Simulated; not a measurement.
# Ca4Ga4Pt4, PBE with spin-orbit coupling: a self-consistent calculation at fixed positions

Program: an electronic-structure code (development build), plane waves with its own PAW datasets. The cell is strained, with displaced atoms. It was generated, and needn't be a real material.

## Input

Lengths are in Å, energies in eV and positions fractional. Keys for the starting density, mixing and convergence are left out.

```yaml
crystal:
  lattice:
    - [7.371162, -0.07294, 0.071562]
    - [-0.044968, 4.489213, -0.078957]
    - [0.075656, -0.135398, 7.72747]
  atoms:
    - { symbol: Ca, position: [0.013797, 0.251387, 0.69118] }
    - { symbol: Ca, position: [0.488231, 0.758478, 0.197537] }
    - { symbol: Ca, position: [0.511222, 0.244076, 0.808433] }
    - { symbol: Ca, position: [0.988645, 0.7482, 0.311513] }
    - { symbol: Ga, position: [0.163279, 0.238341, 0.073064] }
    - { symbol: Ga, position: [0.324096, 0.737629, 0.581848] }
    - { symbol: Ga, position: [0.675128, 0.249251, 0.426121] }
    - { symbol: Ga, position: [0.82654, 0.739821, 0.907152] }
    - { symbol: Pt, position: [0.29578, 0.247562, 0.39008] }
    - { symbol: Pt, position: [0.211653, 0.74469, 0.895049] }
    - { symbol: Pt, position: [0.793243, 0.243022, 0.098535] }
    - { symbol: Pt, position: [0.697248, 0.73786, 0.605244] }
kpoints:
  mp_grid: { grid: [3, 4, 3], shift: [0.0, 0.0, 0.0] }
magnetization:
  noncollinear: true
  spin_orbit: true
scf:
  occupations: { method: fermi_dirac, width: 0.0321 }
hamiltonian:
  pseudopotentials: { kind: paw_fr }
  xc: pbe
basis:
  ecutwfc: 420
```

## Result

- Free energy: -72640.8672 eV per cell, -6053.4056 eV per atom (its zero depends on the PAW datasets)
- Energy extrapolated to zero smearing: -72640.8550 eV per cell
- Valence electrons: 164
- k-points at the start of the run: 19
- Spin: spinor wavefunctions, with every site's spin moment under 0.01 μB

Electrons near each atom are the smooth valence density's integral over a sphere (radii in Å: Ca 1.40, Ga 1.40, Pt 1.40). The spheres may overlap, only waves up to 11 Å⁻¹ are summed, and the values aren't ionic charges.

| Atom | Electrons |
|---|---|
| Ca 1 | 8.47 |
| Ca 2 | 8.47 |
| Ca 3 | 8.50 |
| Ca 4 | 8.44 |
| Ga 5 | 12.04 |
| Ga 6 | 12.06 |
| Ga 7 | 12.04 |
| Ga 8 | 12.04 |
| Pt 9 | 16.94 |
| Pt 10 | 16.98 |
| Pt 11 | 16.94 |
| Pt 12 | 17.00 |

Long-wave Fourier components of the smooth valence density, as the integral over the cell of the density times exp(-iG·r), in electrons:

| h k l | d, Å | Re | Im |
|---|---|---|---|
| 0 0 1 | 7.723 | -0.16 | 1.95 |
| 1 0 0 | 7.369 | -0.76 | -0.16 |
| 1 0 1 | 5.383 | 20.1 | -0.53 |
| 1 0 -1 | 5.282 | 21.7 | -0.10 |
| 0 1 0 | 4.487 | -0.89 | -0.08 |
| 0 1 -1 | 3.939 | 28.8 | 1.34 |
| 1 -1 0 | 3.866 | -0.81 | 0.79 |
| 0 0 2 | 3.861 | 14.7 | 1.75 |
| 0 1 1 | 3.822 | -24.9 | -3.77 |
| 1 1 0 | 3.800 | 0.77 | -2.05 |
| 2 0 0 | 3.684 | -39.7 | -1.11 |
| 1 -1 1 | 3.513 | -8.62 | 0.66 |
| 1 0 2 | 3.447 | 15.8 | 0.99 |
| 1 1 -1 | 3.436 | 6.86 | -0.84 |

This state isn't known to be the ground state.
